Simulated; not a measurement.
# La2Pt4, a composed functional: a self-consistent calculation at fixed positions

Program: an electronic-structure code (development build), plane waves with its own PAW datasets. The cell is a crystal's, with a point defect. It was generated, and needn't be a real material.

## Input

Lengths are in Å, energies in eV and positions fractional. Keys for the starting density, mixing and convergence are left out.

```yaml
crystal:
  lattice:
    - [-0.003874, 3.911403, 3.927912]
    - [3.914982, -0.000582, 3.92462]
    - [3.921162, 3.914292, -0.006763]
  atoms:
    - { symbol: La, position: [0.591837, 0.647663, 0.625261] }
    - { symbol: Pt, position: [0.125672, 0.643257, 0.621923] }
    - { symbol: Pt, position: [0.627033, 0.605574, 0.134985] }
    - { symbol: Pt, position: [0.623549, 0.115193, 0.610084] }
    - { symbol: Pt, position: [0.009683, 0.003902, 0.986111] }
    - { symbol: La, position: [0.225405, 0.258268, 0.246901] }
kpoints:
  mp_grid: { grid: [4, 4, 4], shift: [0.5, 0.5, 0.5] }
magnetization:
  spin_polarized: false
scf:
  occupations: { method: fermi_dirac, width: 0.0243 }
  lower_state_search: "off"
hamiltonian:
  pseudopotentials: { kind: paw }
  xc: { exchange: { slater: 0.21, b88: 0.79 }, correlation: lda }
basis:
  ecutwfc: 420
```

## Result

- Free energy: -62846.6693 eV per cell, -10474.4449 eV per atom (its zero depends on the PAW datasets)
- Energy extrapolated to zero smearing: -62846.6650 eV per cell
- Valence electrons: 94
- k-points at the start of the run: 32
- Spin: not polarised

Electrons near each atom are the smooth valence density's integral over a sphere (radii in Å: La 1.40, Pt 1.40). The spheres may overlap, only waves up to 11 Å⁻¹ are summed, and the values aren't ionic charges.

| Atom | Electrons |
|---|---|
| La 1 | 8.73 |
| Pt 2 | 17.16 |
| Pt 3 | 17.14 |
| Pt 4 | 17.15 |
| Pt 5 | 16.85 |
| La 6 | 8.31 |

Long-wave Fourier components of the smooth valence density, as its integral over the cell times exp(-iG·r), in electrons:

| h k l | d, Å | Re | Im |
|---|---|---|---|
| 0 0 1 | 4.534 | -2.23 | 7.64 |
| 1 0 0 | 4.529 | -0.46 | 6.25 |
| 0 1 0 | 4.524 | 0.51 | 8.91 |
| 1 1 1 | 4.523 | -11.0 | -19.5 |
| 1 1 0 | 3.930 | 10.0 | 5.60 |
| 0 1 1 | 3.920 | 2.53 | 8.37 |
| 1 0 1 | 3.913 | 11.0 | 6.90 |
| 1 0 -1 | 2.779 | 6.80 | -1.39 |
| 0 1 -1 | 2.774 | 6.95 | -4.78 |
| 1 2 1 | 2.772 | 19.9 | -2.39 |
| 2 1 1 | 2.772 | 19.9 | 2.61 |
| 1 1 2 | 2.770 | 19.6 | 3.17 |
| 1 -1 0 | 2.769 | 6.64 | -0.35 |
| 1 1 -1 | 2.371 | 24.1 | -19.7 |

This state isn't known to be the ground state.
